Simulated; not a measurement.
# Zn2Hg2, a composed functional: a self-consistent calculation at fixed positions

Program: an electronic-structure code (development build), plane waves with its own PAW datasets. The cell is a known structure type with other elements put in, then strained and with its atoms displaced. It was generated, and needn't be a real material.

## Input

Lengths are in Å, energies in eV and positions fractional. Keys for the starting density, mixing and convergence are left out.

```yaml
crystal:
  lattice:
    - [2.003909, 3.451394, 0.050956]
    - [-2.085866, 3.498712, 0.037618]
    - [0.021366, 0.081921, 6.027255]
  atoms:
    - { symbol: Zn, position: [0.330683, 0.334998, 0.998463] }
    - { symbol: Zn, position: [0.660131, 0.670425, 0.503981] }
    - { symbol: Hg, position: [0.338152, 0.343689, 0.386441] }
    - { symbol: Hg, position: [0.667801, 0.665204, 0.88457] }
kpoints:
  mp_grid: { grid: [4, 3, 2], shift: [0, 0, 0] }
magnetization:
  spin_polarized: false
scf:
  occupations: { method: methfessel_paxton, width: 0.0853 }
hamiltonian:
  pseudopotentials: { kind: paw }
  xc: { preset: r2scan0, exx: 0.352 }
basis:
  ecutwfc: 500
```

## Result

The hybrid ran on the mesh above. Its free energy and density were then corrected to a 5×5×3 mesh, by adding the change that an r2SCAN run showed between the two meshes.

- Free energy: -34292.2131 eV per cell, -8573.0533 eV per atom (its zero depends on the PAW datasets)
- Valence electrons: 64
- k-points at the start of the run: 14
- Spin: not polarised

Electrons near each atom are the smooth valence density's integral over a sphere (radii in Å: Zn 1.40, Hg 1.40). The spheres may overlap, only waves up to 11 Å⁻¹ are summed, and the values aren't ionic charges.

| Atom | Electrons |
|---|---|
| Zn 1 | 11.66 |
| Zn 2 | 11.70 |
| Hg 3 | 18.88 |
| Hg 4 | 18.90 |

Long-wave Fourier components of the smooth valence density, as its integral over the cell times exp(-iG·r), in electrons:

| h k l | d, Å | Re | Im |
|---|---|---|---|
| 0 0 1 | 6.026 | -0.13 | 0.54 |
| 0 1 0 | 3.561 | -24.1 | 0.57 |
| 1 0 0 | 3.488 | -23.5 | 0.00 |
| 1 1 0 | 3.473 | -21.7 | 0.49 |
| 0 1 1 | 3.075 | -14.1 | 1.55 |
| 0 1 -1 | 3.056 | 14.5 | 1.13 |
| 1 0 1 | 3.045 | -13.7 | 1.77 |
| 1 1 1 | 3.044 | 14.0 | -2.99 |
| 0 0 2 | 3.013 | 20.2 | 24.6 |
| 1 0 -1 | 2.994 | 15.0 | 1.56 |
| 1 1 -1 | 2.975 | -15.5 | -1.10 |
| 0 1 2 | 2.308 | -8.30 | -9.97 |
| 1 1 2 | 2.306 | -9.02 | -8.32 |
| 1 0 2 | 2.302 | -8.36 | -9.83 |

This state isn't known to be the ground state.
